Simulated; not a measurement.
# Pr4Pd4Sn4, a composed functional: a self-consistent calculation at fixed positions

Program: an electronic-structure code (development build), plane waves with its own PAW datasets. The cell is strained, with displaced atoms. It was generated, and needn't be a real material.

## Input

Lengths are in Å, energies in eV and positions fractional. Keys for the starting density, mixing and convergence are left out.

```yaml
crystal:
  lattice:
    - [7.492865, -0.045233, 0.072847]
    - [-0.02832, 4.644879, -0.010512]
    - [0.077759, -0.017922, 8.003859]
  atoms:
    - { symbol: Pr, position: [0.030059, 0.296348, 0.690315] }
    - { symbol: Pr, position: [0.524249, 0.73505, 0.17747] }
    - { symbol: Pr, position: [0.5034, 0.210414, 0.764619] }
    - { symbol: Pr, position: [0.998056, 0.84083, 0.273475] }
    - { symbol: Pd, position: [0.199342, 0.226264, 0.08026] }
    - { symbol: Pd, position: [0.27472, 0.73549, 0.588601] }
    - { symbol: Pd, position: [0.697192, 0.221984, 0.3984] }
    - { symbol: Pd, position: [0.799561, 0.765905, 0.961212] }
    - { symbol: Sn, position: [0.307593, 0.293188, 0.384041] }
    - { symbol: Sn, position: [0.196297, 0.813166, 0.906478] }
    - { symbol: Sn, position: [0.839394, 0.252612, 0.052772] }
    - { symbol: Sn, position: [0.691682, 0.740226, 0.60781] }
kpoints:
  mp_grid: { grid: [3, 4, 3], shift: [0.5, 0.0, 0.5] }
magnetization:
  spin_polarized: false
scf:
  occupations: { method: fermi_dirac, width: 0.0422 }
  lower_state_search: standard
hamiltonian:
  pseudopotentials: { kind: paw }
  xc: { exchange: r2scan, correlation: pbe }
basis:
  ecutwfc: 500
```

## Result

- Free energy: -79887.2415 eV per cell, -6657.2701 eV per atom (its zero depends on the PAW datasets)
- Energy extrapolated to zero smearing: -79887.1616 eV per cell
- Valence electrons: 180
- k-points at the start of the run: 19
- Spin: not polarised

Electrons near each atom are the smooth valence density's integral over a sphere (radii in Å: Pr 1.40, Pd 1.40, Sn 1.40). The spheres may overlap, only waves up to 11 Å⁻¹ are summed, and the values aren't ionic charges.

| Atom | Electrons |
|---|---|
| Pr 1 | 10.42 |
| Pr 2 | 10.42 |
| Pr 3 | 10.43 |
| Pr 4 | 10.47 |
| Pd 5 | 17.60 |
| Pd 6 | 17.41 |
| Pd 7 | 17.28 |
| Pd 8 | 17.65 |
| Sn 9 | 12.46 |
| Sn 10 | 12.58 |
| Sn 11 | 12.65 |
| Sn 12 | 12.38 |

Long-wave Fourier components of the smooth valence density, as its integral over the cell times exp(-iG·r), in electrons:

| h k l | d, Å | Re | Im |
|---|---|---|---|
| 0 0 1 | 8.003 | 6.66 | -2.36 |
| 1 0 0 | 7.491 | 4.16 | -1.95 |
| 1 0 1 | 5.523 | 25.0 | 2.82 |
| 1 0 -1 | 5.417 | 16.1 | 4.82 |
| 0 1 0 | 4.645 | 9.02 | -1.02 |
| 0 1 -1 | 4.025 | 27.2 | 5.69 |
| 0 1 1 | 4.010 | -11.3 | -0.11 |
| 0 0 2 | 4.001 | 19.7 | -9.07 |
| 1 -1 0 | 3.969 | 6.90 | 2.57 |
| 1 1 0 | 3.926 | 0.41 | 0.40 |
| 2 0 0 | 3.746 | -43.6 | -6.83 |
| 1 -1 1 | 3.576 | 20.3 | -15.2 |
| 1 0 2 | 3.558 | -2.77 | 3.46 |
| 1 -1 -1 | 3.536 | 16.0 | 8.45 |

This state isn't known to be the ground state.
